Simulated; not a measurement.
# O8Mo2Hg2, a composed functional: a self-consistent calculation at fixed positions

Program: an electronic-structure code (development build), plane waves with its own PAW datasets. The cell is a slab in vacuum. It was generated, and needn't be a real material.

## Input

Lengths are in Å, energies in eV and positions fractional. Keys for the starting density, mixing and convergence are left out.

```yaml
crystal:
  lattice:
    - [6.187302, 0.0, 0.0]
    - [1.733357, 4.898001, 0.0]
    - [0.0, 0.0, 21.97404264]
  atoms:
    - { symbol: O, position: [0.205063, 0.056285, 0.47719072] }
    - { symbol: O, position: [0.908782, 0.587434, 0.43096493] }
    - { symbol: O, position: [0.002103, 0.038194, 0.38682004] }
    - { symbol: O, position: [0.301987, 0.516606, 0.4355269] }
    - { symbol: O, position: [0.095066, 0.678477, 0.54939354] }
    - { symbol: O, position: [0.751188, 0.063852, 0.49572627] }
    - { symbol: O, position: [0.610657, 0.626054, 0.56096724] }
    - { symbol: O, position: [0.938638, 0.234034, 0.61317996] }
    - { symbol: Mo, position: [0.019384, 0.840436, 0.47959987] }
    - { symbol: Mo, position: [0.204208, 0.254807, 0.38918338] }
    - { symbol: Hg, position: [0.345881, 0.157175, 0.55410108] }
    - { symbol: Hg, position: [0.612406, 0.533064, 0.43309628] }
kpoints:
  mp_grid: { grid: [3, 4, 1], shift: [0.0, 0.5, 0.0] }
magnetization:
  spin_polarized: false
scf:
  occupations: { method: fermi_dirac, width: 0.0335 }
  lower_state_search: "off"
hamiltonian:
  pseudopotentials: { kind: paw }
  xc: { exchange: { rpbe: 0.11, rpw86: 0.89 }, correlation: pbe }
efield:
  axis: 3
  dipole_correction: true
  amplitude: -0.217
basis:
  ecutwfc: 420
```

## Result

- Free energy: -42326.1224 eV per cell, -3527.1769 eV per atom (its zero depends on the PAW datasets)
- Energy extrapolated to zero smearing: -42326.0926 eV per cell
- Valence electrons: 116
- k-points at the start of the run: 6
- Spin: not polarised

Electrons near each atom are the smooth valence density's integral over a sphere (radii in Å: O 0.95, Mo 1.40, Hg 1.40). The spheres may overlap, only waves up to 11 Å⁻¹ are summed, and the values aren't ionic charges.

| Atom | Electrons |
|---|---|
| O 1 | 5.77 |
| O 2 | 5.73 |
| O 3 | 5.58 |
| O 4 | 5.76 |
| O 5 | 5.64 |
| O 6 | 5.71 |
| O 7 | 5.18 |
| O 8 | 5.12 |
| Mo 9 | 14.15 |
| Mo 10 | 12.63 |
| Hg 11 | 18.35 |
| Hg 12 | 18.78 |

Long-wave Fourier components of the smooth valence density, as its integral over the cell times exp(-iG·r), in electrons:

| h k l | d, Å | Re | Im |
|---|---|---|---|
| 0 0 1 | 21.974 | -104 | -13.7 |
| 0 0 2 | 10.987 | 72.9 | 21.6 |
| 0 0 3 | 7.325 | -34.4 | -21.0 |
| 1 0 0 | 5.833 | 7.42 | -14.7 |
| 1 0 1 | 5.638 | -6.44 | 9.22 |
| 1 0 -1 | 5.638 | -4.26 | 16.1 |
| 0 0 4 | 5.494 | 1.23 | 13.6 |
| 1 0 2 | 5.152 | 0.05 | -1.76 |
| 1 0 -2 | 5.152 | 1.26 | -13.3 |
| 0 1 0 | 4.898 | -1.86 | -10.4 |
| 0 1 1 | 4.781 | 2.21 | 13.5 |
| 0 1 -1 | 4.781 | 0.18 | -0.08 |
| 1 1 0 | 4.578 | -2.06 | -8.84 |
| 1 0 3 | 4.563 | 8.87 | -4.66 |

This state isn't known to be the ground state.
